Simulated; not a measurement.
# I2Mn, r2SCAN: a self-consistent calculation at fixed positions

Program: an electronic-structure code (development build), plane waves with its own PAW datasets. The cell is a crystal's, with a point defect. It was generated, and needn't be a real material.

## Input

Lengths are in Å, energies in eV and positions fractional. Keys for the starting density, mixing and convergence are left out.

```yaml
crystal:
  lattice:
    - [4.180451, -0.041875, 0.007373]
    - [-2.12649, 3.595932, -0.004857]
    - [0.012088, -0.002215, 6.800158]
  atoms:
    - { symbol: I, position: [0.978667, 0.973393, 0.994756] }
    - { symbol: I, position: [0.298701, 0.59636, 0.25849] }
    - { symbol: Mn, position: [0.619477, 0.323173, 0.770729] }
kpoints:
  mp_grid: { grid: [5, 5, 3], shift: [0.0, 0.0, 0.0] }
magnetization:
  spin_polarized: false
scf:
  occupations: { method: fermi_dirac, width: 0.0233 }
  lower_state_search: "off"
hamiltonian:
  pseudopotentials: { kind: paw }
  xc: r2scan
basis:
  ecutwfc: 500
```

## Result

- Free energy: -18954.4157 eV per cell, -6318.1386 eV per atom (its zero depends on the PAW datasets)
- Energy extrapolated to zero smearing: -18954.4029 eV per cell
- Valence electrons: 49
- k-points at the start of the run: 38
- Spin: not polarised

Electrons near each atom are the smooth valence density's integral over a sphere (radii in Å: I 1.40, Mn 1.40). The spheres may overlap, only waves up to 11 Å⁻¹ are summed, and the values aren't ionic charges.

| Atom | Electrons |
|---|---|
| I 1 | 15.10 |
| I 2 | 15.15 |
| Mn 3 | 13.88 |

Long-wave Fourier components of the smooth valence density, as its integral over the cell times exp(-iG·r), in electrons:

| h k l | d, Å | Re | Im |
|---|---|---|---|
| 0 0 1 | 6.800 | 16.1 | -1.08 |
| 1 -1 0 | 3.640 | 4.92 | -0.18 |
| 1 0 0 | 3.577 | -0.39 | -1.74 |
| 0 1 0 | 3.575 | -3.21 | -1.68 |
| 0 0 2 | 3.400 | -10.7 | 5.24 |
| 1 -1 1 | 3.214 | 30.8 | -1.82 |
| 1 -1 -1 | 3.205 | -10.1 | -2.88 |
| 1 0 1 | 3.169 | -7.88 | -1.21 |
| 0 1 -1 | 3.165 | -5.29 | -4.29 |
| 0 1 1 | 3.163 | 25.6 | 4.51 |
| 1 0 -1 | 3.162 | 26.8 | 7.09 |
| 1 -1 2 | 2.489 | 15.0 | -0.15 |
| 1 -1 -2 | 2.481 | 11.7 | 0.65 |
| 1 0 2 | 2.468 | 16.3 | 1.48 |

This state isn't known to be the ground state.
